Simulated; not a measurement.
# IrCd2Na3O6, r2SCAN: a self-consistent calculation at fixed positions

Program: an electronic-structure code (development build), plane waves with its own PAW datasets. The cell is strained, with displaced atoms. It was generated, and needn't be a real material.

## Input

Lengths are in Å, energies in eV and positions fractional. Keys for the starting density, mixing and convergence are left out.

```yaml
crystal:
  lattice:
    - [2.77123, 4.969554, 0.062337]
    - [2.822071, -4.998984, 0.022043]
    - [1.837519, -0.032113, -5.50395]
  atoms:
    - { symbol: Ir, position: [0.993099, 0.983866, 0.005298] }
    - { symbol: Cd, position: [0.661538, 0.320884, 0.993467] }
    - { symbol: Cd, position: [0.332499, 0.680164, 0.00959] }
    - { symbol: Na, position: [0.511188, 0.508245, 0.49148] }
    - { symbol: Na, position: [0.830024, 0.168652, 0.499985] }
    - { symbol: Na, position: [0.151348, 0.839276, 0.501351] }
    - { symbol: O, position: [0.646208, 0.934529, 0.223389] }
    - { symbol: O, position: [0.035929, 0.346918, 0.770269] }
    - { symbol: O, position: [0.36285, 0.078977, 0.797095] }
    - { symbol: O, position: [0.922381, 0.644569, 0.216944] }
    - { symbol: O, position: [0.780551, 0.772516, 0.792472] }
    - { symbol: O, position: [0.210677, 0.212837, 0.204648] }
kpoints:
  mp_grid: { grid: [4, 4, 3], shift: [0.5, 0.5, 0.5] }
magnetization:
  spin_polarized: false
scf:
  occupations: { method: fermi_dirac }
  lower_state_search: "off"
hamiltonian:
  pseudopotentials: { kind: paw }
  xc: r2scan
basis:
  ecutwfc: 500
```

## Result

- Free energy: -36362.4561 eV per cell, -3030.2047 eV per atom (its zero depends on the PAW datasets)
- Energy extrapolated to zero smearing: -36362.3341 eV per cell
- Valence electrons: 120
- k-points at the start of the run: 24
- Spin: not polarised

Electrons near each atom are the smooth valence density's integral over a sphere (radii in Å: Ir 1.40, Cd 1.40, Na 1.40, O 0.95). The spheres may overlap, only waves up to 11 Å⁻¹ are summed, and the values aren't ionic charges.

| Atom | Electrons |
|---|---|
| Ir 1 | 16.43 |
| Cd 2 | 18.79 |
| Cd 3 | 18.65 |
| Na 4 | 8.38 |
| Na 5 | 8.48 |
| Na 6 | 8.41 |
| O 7 | 5.66 |
| O 8 | 5.61 |
| O 9 | 5.69 |
| O 10 | 5.70 |
| O 11 | 5.68 |
| O 12 | 5.68 |

Long-wave Fourier components of the smooth valence density, as its integral over the cell times exp(-iG·r), in electrons:

| h k l | d, Å | Re | Im |
|---|---|---|---|
| 0 0 1 | 5.531 | 32.5 | -1.17 |
| 1 -1 0 | 4.984 | 0.84 | -2.42 |
| 0 1 0 | 4.716 | 4.39 | 1.04 |
| 1 0 0 | 4.687 | 2.32 | 2.87 |
| 0 1 1 | 4.194 | 4.56 | 0.43 |
| 1 0 1 | 4.152 | -3.34 | -0.56 |
| 1 -1 -1 | 3.718 | -5.95 | -0.07 |
| 1 -1 1 | 3.687 | -2.66 | -2.95 |
| 1 0 -1 | 3.188 | -4.36 | -1.21 |
| 0 1 -1 | 3.187 | -4.42 | 1.14 |
| 1 -2 0 | 2.829 | 13.2 | -2.83 |
| 2 -1 0 | 2.811 | 13.0 | -0.08 |
| 0 0 2 | 2.765 | 30.6 | -0.32 |
| 1 1 1 | 2.748 | 14.4 | 1.20 |

This state isn't known to be the ground state.
